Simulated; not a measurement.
# S2Si2Zr2, a composed functional: a self-consistent calculation at fixed positions

Program: an electronic-structure code (development build), plane waves with its own PAW datasets. The cell matches entry 1527641 of the Crystallography Open Database, at 1.047 times its volume per atom.

## Input

Lengths are in Å, energies in eV and positions fractional. Keys for the starting density, mixing and convergence are left out.

```yaml
crystal:
  lattice:
    - [3.598768, 0.0, 0.0]
    - [0.0, 3.598768, 0.0]
    - [0.0, 0.0, 8.179481]
  atoms:
    - { symbol: S, position: [0.0, 0.5, 0.622] }
    - { symbol: S, position: [0.5, 0.0, 0.378] }
    - { symbol: Si, position: [0.0, 0.0, 0.0] }
    - { symbol: Si, position: [0.5, 0.5, 0.0] }
    - { symbol: Zr, position: [0.0, 0.5, 0.2725] }
    - { symbol: Zr, position: [0.5, 0.0, 0.7275] }
kpoints:
  mp_grid: { grid: [3, 3, 1], shift: [0, 0, 0] }
magnetization:
  spin_polarized: false
scf:
  occupations: { method: fermi_dirac }
hamiltonian:
  pseudopotentials: { kind: paw }
  xc: { preset: r2scan0, exx: 0.06 }
basis:
  ecutwfc: 500
```

## Result

The hybrid ran on the mesh above. Its free energy and density were then corrected to a 5×5×3 mesh, by adding the change that an r2SCAN run showed between the two meshes.

- Free energy: -11487.3897 eV per cell, -1914.5649 eV per atom (its zero depends on the PAW datasets)
- Valence electrons: 44
- k-points at the start of the run: 3
- Spin: not polarised

Electrons near each atom are the smooth valence density's integral over a sphere (radii in Å: S 1.32, Si 1.40, Zr 1.40). The spheres may overlap, only waves up to 11 Å⁻¹ are summed, and the values aren't ionic charges.

| Atom | Electrons |
|---|---|
| S 1 | 5.49 |
| S 2 | 5.49 |
| Si 3 | 3.52 |
| Si 4 | 3.52 |
| Zr 5 | 9.97 |
| Zr 6 | 9.97 |

Long-wave Fourier components of the smooth valence density, as its integral over the cell times exp(-iG·r), in electrons:

| h k l | d, Å | Re | Im |
|---|---|---|---|
| 0 0 1 | 8.180 | -3.94 | 0.00 |
| 0 0 2 | 4.090 | -10.8 | 0.00 |
| 0 1 1 | 3.294 | 0.00 | 8.62 |
| 0 1 -1 | 3.294 | 0.00 | -8.62 |
| 1 0 1 | 3.294 | 0.00 | -8.62 |
| 1 0 -1 | 3.294 | 0.00 | 8.62 |
| 0 0 3 | 2.727 | 8.47 | 0.00 |
| 0 1 2 | 2.702 | 0.00 | 1.58 |
| 0 1 -2 | 2.702 | 0.00 | -1.58 |
| 1 0 2 | 2.702 | 0.00 | -1.58 |
| 1 0 -2 | 2.702 | 0.00 | 1.58 |
| 1 1 0 | 2.545 | -12.0 | 0.00 |
| 1 -1 0 | 2.545 | -12.0 | 0.00 |
| 1 1 1 | 2.430 | 4.57 | 0.00 |

This state isn't known to be the ground state.
